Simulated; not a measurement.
# Rh2EuSi2, a composed functional: a self-consistent calculation at fixed positions

Program: an electronic-structure code (development build), plane waves with its own PAW datasets. The cell is a known structure type with other elements put in, at an estimated volume. It was generated, and needn't be a real material.

## Input

Lengths are in Å, energies in eV and positions fractional. Keys for the starting density, mixing and convergence are left out.

```yaml
crystal:
  lattice:
    - [0.0, 4.11919, 0.0]
    - [4.11919, 0.0, 0.0]
    - [2.059595, 2.059595, -5.068354]
  atoms:
    - { symbol: Rh, position: [0.75, 0.25, 0.5] }
    - { symbol: Rh, position: [0.25, 0.75, 0.5] }
    - { symbol: Eu, position: [0.0, 0.0, 0.0] }
    - { symbol: Si, position: [0.375, 0.375, 0.25] }
    - { symbol: Si, position: [0.625, 0.625, 0.75] }
kpoints:
  mp_grid: { grid: [5, 5, 4], shift: [0.0, 0.0, 0.0] }
magnetization:
  spin_polarized: false
scf:
  occupations: { method: tetrahedron }
hamiltonian:
  pseudopotentials: { kind: paw }
  xc: { exchange: r2scan, correlation: pbesol }
basis:
  ecutwfc: 500
```

## Result

- Free energy: -22918.4226 eV per cell, -4583.6845 eV per atom (its zero depends on the PAW datasets)
- Valence electrons: 59
- k-points at the start of the run: 51 (the crystal's symmetry wasn't imposed)
- Spin: not polarised

Electrons near each atom are the smooth valence density's integral over a sphere (radii in Å: Rh 1.40, Eu 1.40, Si 1.40). The spheres may overlap, only waves up to 11 Å⁻¹ are summed, and the values aren't ionic charges.

| Atom | Electrons |
|---|---|
| Rh 1 | 16.53 |
| Rh 2 | 16.53 |
| Eu 3 | 14.68 |
| Si 4 | 3.79 |
| Si 5 | 3.79 |

Long-wave Fourier components of the smooth valence density, as its integral over the cell times exp(-iG·r), in electrons:

| h k l | d, Å | Re | Im |
|---|---|---|---|
| 0 0 1 | 5.068 | -15.3 | 0.00 |
| 0 1 0 | 3.816 | 8.92 | 0.00 |
| 0 1 1 | 3.816 | 8.92 | 0.00 |
| 1 0 0 | 3.816 | 8.92 | 0.00 |
| 1 0 1 | 3.816 | 8.92 | 0.00 |
| 1 1 1 | 2.913 | -9.72 | 0.00 |
| 1 -1 0 | 2.913 | -9.72 | 0.00 |
| 0 1 2 | 2.612 | 9.28 | 0.00 |
| 0 1 -1 | 2.612 | 9.29 | 0.00 |
| 1 0 2 | 2.612 | 9.28 | 0.00 |
| 1 0 -1 | 2.612 | 9.29 | 0.00 |
| 0 0 2 | 2.534 | 24.9 | 0.00 |
| 1 1 0 | 2.525 | 26.1 | 0.00 |
| 1 1 2 | 2.525 | 26.1 | 0.00 |

This state isn't known to be the ground state.
